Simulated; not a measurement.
# O6W2, r2SCAN: a self-consistent calculation at fixed positions

Program: an electronic-structure code (development build), plane waves with its own PAW datasets. The cell matches entry 1521534 of the Crystallography Open Database, at 1.000 times its volume per atom.

## Input

Lengths are in Å, energies in eV and positions fractional. Keys for the starting density, mixing and convergence are left out.

```yaml
crystal:
  lattice:
    - [5.558, 0.0, 0.0]
    - [0.0, 5.558, 0.0]
    - [0.0, 0.0, 3.745]
  atoms:
    - { symbol: O, position: [0.25, 0.25, 0.478] }
    - { symbol: O, position: [0.75, 0.75, 0.522] }
    - { symbol: W, position: [0.25, 0.25, 0.9271] }
    - { symbol: W, position: [0.75, 0.75, 0.0729] }
    - { symbol: O, position: [0.0, 0.0, 0.0] }
    - { symbol: O, position: [0.5, 0.0, 0.0] }
    - { symbol: O, position: [0.5, 0.5, 0.0] }
    - { symbol: O, position: [0.0, 0.5, 0.0] }
kpoints:
  mp_grid: { grid: [3, 3, 5], shift: [0.5, 0.5, 0.5] }
magnetization:
  spin_polarized: true
  magnetic_field: 3.84
scf:
  occupations: { method: fermi_dirac }
hamiltonian:
  pseudopotentials: { kind: paw }
  xc: r2scan
basis:
  ecutwfc: 500
```

## Result

- Free energy: -24207.6661 eV per cell, -3025.9583 eV per atom (its zero depends on the PAW datasets)
- Energy extrapolated to zero smearing: -24207.6660 eV per cell
- Valence electrons: 64
- k-points at the start of the run: 9
- Spin: collinear, with every site's spin moment under 0.01 μB

Electrons near each atom are the smooth valence density's integral over a sphere (radii in Å: O 0.95, W 1.40). The spheres may overlap, only waves up to 11 Å⁻¹ are summed, and the values aren't ionic charges.

| Atom | Electrons |
|---|---|
| O 1 | 5.95 |
| O 2 | 5.95 |
| W 3 | 13.38 |
| W 4 | 13.38 |
| O 5 | 5.73 |
| O 6 | 5.73 |
| O 7 | 5.73 |
| O 8 | 5.73 |

Long-wave Fourier components of the smooth valence density, as its integral over the cell times exp(-iG·r), in electrons:

| h k l | d, Å | Re | Im |
|---|---|---|---|
| 1 1 0 | 3.930 | -27.9 | 0.00 |
| 1 -1 0 | 3.930 | 27.9 | 0.00 |
| 0 0 1 | 3.745 | 25.6 | 0.00 |
| 0 1 1 | 3.106 | 5.29 | 0.00 |
| 0 1 -1 | 3.106 | -5.29 | 0.00 |
| 1 0 1 | 3.106 | 5.29 | 0.00 |
| 1 0 -1 | 3.106 | -5.29 | 0.00 |
| 0 2 0 | 2.779 | -4.39 | 0.00 |
| 2 0 0 | 2.779 | -4.39 | 0.00 |
| 1 1 1 | 2.711 | -2.93 | 0.00 |
| 1 1 -1 | 2.711 | -2.93 | 0.00 |
| 1 -1 1 | 2.711 | 2.93 | 0.00 |
| 1 -1 -1 | 2.711 | 2.93 | 0.00 |
| 0 2 1 | 2.232 | 12.2 | 0.00 |

This state isn't known to be the ground state.
